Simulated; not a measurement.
# O2S2La2Cu2, PBE with spin-orbit coupling: a self-consistent calculation at fixed positions

Program: an electronic-structure code (development build), plane waves with its own PAW datasets. The cell is strained, with displaced atoms. It was generated, and needn't be a real material.

## Input

Lengths are in Å, energies in eV and positions fractional. Keys for the starting density, mixing and convergence are left out.

```yaml
crystal:
  lattice:
    - [4.084993, 0.050445, -0.049185]
    - [0.050445, 4.011927, -0.004545]
    - [-0.104831, -0.009686, 8.759349]
  atoms:
    - { symbol: O, position: [0.240682, 0.7592, 0.002971] }
    - { symbol: O, position: [0.796214, 0.282994, 0.99328] }
    - { symbol: S, position: [0.248554, 0.223103, 0.665491] }
    - { symbol: S, position: [0.720826, 0.793615, 0.338209] }
    - { symbol: La, position: [0.248635, 0.239208, 0.142046] }
    - { symbol: La, position: [0.725017, 0.806069, 0.85222] }
    - { symbol: Cu, position: [0.284018, 0.767785, 0.482341], spin: 1, spin_axis: [-0.01197, -0.00111, 0.99993] }
    - { symbol: Cu, position: [0.763187, 0.259952, 0.486435], spin: 1, spin_axis: [-0.01197, -0.00111, 0.99993] }
kpoints:
  mp_grid: { grid: [5, 5, 2], shift: [0.0, 0.0, 0.5] }
magnetization:
  noncollinear: true
  spin_orbit: true
scf:
  occupations: { method: fermi_dirac, width: 0.0775 }
hamiltonian:
  pseudopotentials: { kind: paw_fr }
  xc: pbe
basis:
  ecutwfc: 420
```

## Result

- Free energy: -28711.6651 eV per cell, -3588.9581 eV per atom (its zero depends on the PAW datasets)
- Energy extrapolated to zero smearing: -28711.6651 eV per cell
- Valence electrons: 84
- k-points at the start of the run: 50
- Spin: spinor wavefunctions, with every site's spin moment under 0.01 μB

Electrons near each atom are the smooth valence density's integral over a sphere (radii in Å: O 0.95, S 1.32, La 1.40, Cu 1.40). The spheres may overlap, only waves up to 11 Å⁻¹ are summed, and the values aren't ionic charges.

| Atom | Electrons |
|---|---|
| O 1 | 5.70 |
| O 2 | 5.72 |
| S 3 | 5.33 |
| S 4 | 5.47 |
| La 5 | 8.33 |
| La 6 | 8.25 |
| Cu 7 | 18.50 |
| Cu 8 | 18.45 |

Long-wave Fourier components of the smooth valence density, as the integral over the cell of the density times exp(-iG·r), in electrons:

| h k l | d, Å | Re | Im |
|---|---|---|---|
| 0 0 1 | 8.757 | -18.7 | -3.16 |
| 0 0 2 | 4.379 | 36.2 | 6.68 |
| 1 0 0 | 4.083 | -1.90 | -0.09 |
| 0 1 0 | 4.011 | 4.22 | -0.45 |
| 1 0 -1 | 3.735 | 6.86 | -0.98 |
| 1 0 1 | 3.667 | 0.51 | -0.58 |
| 0 1 -1 | 3.649 | 0.65 | -0.89 |
| 0 1 1 | 3.644 | -2.60 | 0.62 |
| 1 0 -2 | 3.023 | 12.6 | 1.57 |
| 0 1 -2 | 2.960 | 11.0 | -1.58 |
| 0 1 2 | 2.955 | -12.9 | 1.22 |
| 1 0 2 | 2.951 | -11.8 | -1.30 |
| 0 0 3 | 2.919 | -20.7 | -8.64 |
| 1 1 0 | 2.898 | 23.7 | -8.59 |

This state isn't known to be the ground state.
